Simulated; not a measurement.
# C4Mo8, r2SCAN: a self-consistent calculation at fixed positions

Program: an electronic-structure code (development build), plane waves with its own PAW datasets. The cell is strained, with displaced atoms. It was generated, and needn't be a real material.

## Input

Lengths are in Å, energies in eV and positions fractional. Keys for the starting density, mixing and convergence are left out.

```yaml
crystal:
  lattice:
    - [4.699905, -0.080904, 0.028127]
    - [-0.102945, 5.892759, 0.137286]
    - [0.030948, 0.118716, 5.22438]
  atoms:
    - { symbol: C, position: [0.016799, 0.378433, 0.24864] }
    - { symbol: C, position: [0.512285, 0.134619, 0.748934] }
    - { symbol: C, position: [0.996766, 0.620779, 0.752116] }
    - { symbol: C, position: [0.496015, 0.877451, 0.252313] }
    - { symbol: Mo, position: [0.250924, 0.125906, 0.086018] }
    - { symbol: Mo, position: [0.253143, 0.38258, 0.579665] }
    - { symbol: Mo, position: [0.751279, 0.37342, 0.920194] }
    - { symbol: Mo, position: [0.734664, 0.130246, 0.425408] }
    - { symbol: Mo, position: [0.767038, 0.870118, 0.92675] }
    - { symbol: Mo, position: [0.751668, 0.622936, 0.417386] }
    - { symbol: Mo, position: [0.257328, 0.630531, 0.071072] }
    - { symbol: Mo, position: [0.261294, 0.871386, 0.585197] }
kpoints:
  mp_grid: { grid: [4, 3, 4], shift: [0.0, 0.0, 0.5] }
magnetization:
  spin_polarized: false
scf:
  occupations: { method: cold, width: 0.1342 }
  lower_state_search: "off"
hamiltonian:
  pseudopotentials: { kind: paw }
  xc: r2scan
basis:
  ecutwfc: 500
```

## Result

- Free energy: -40748.1943 eV per cell, -3395.6829 eV per atom (its zero depends on the PAW datasets)
- Energy extrapolated to zero smearing: -40748.1912 eV per cell
- Valence electrons: 128
- k-points at the start of the run: 24
- Spin: not polarised

Electrons near each atom are the smooth valence density's integral over a sphere (radii in Å: C 1.06, Mo 1.40). The spheres may overlap, only waves up to 11 Å⁻¹ are summed, and the values aren't ionic charges.

| Atom | Electrons |
|---|---|
| C 1 | 4.31 |
| C 2 | 4.34 |
| C 3 | 4.40 |
| C 4 | 4.35 |
| Mo 5 | 13.07 |
| Mo 6 | 13.09 |
| Mo 7 | 13.21 |
| Mo 8 | 13.19 |
| Mo 9 | 13.02 |
| Mo 10 | 13.03 |
| Mo 11 | 13.19 |
| Mo 12 | 13.14 |

Long-wave Fourier components of the smooth valence density, as its integral over the cell times exp(-iG·r), in electrons:

| h k l | d, Å | Re | Im |
|---|---|---|---|
| 0 1 0 | 5.885 | -1.13 | 0.43 |
| 0 0 1 | 5.220 | 0.39 | 0.24 |
| 1 0 0 | 4.697 | -1.24 | -0.18 |
| 0 1 1 | 3.998 | 0.04 | 0.17 |
| 0 1 -1 | 3.818 | 0.80 | 1.57 |
| 1 -1 0 | 3.736 | -8.80 | -0.91 |
| 1 1 0 | 3.610 | -7.02 | 0.92 |
| 1 0 1 | 3.515 | 2.01 | 0.52 |
| 1 0 -1 | 3.469 | 2.05 | -0.73 |
| 1 -1 -1 | 3.066 | -4.18 | 0.62 |
| 1 1 1 | 3.024 | -6.07 | 1.44 |
| 1 -1 1 | 3.011 | 7.64 | -1.22 |
| 0 2 0 | 2.943 | -1.13 | 0.00 |
| 1 1 -1 | 2.917 | 7.80 | -1.86 |

This state isn't known to be the ground state.
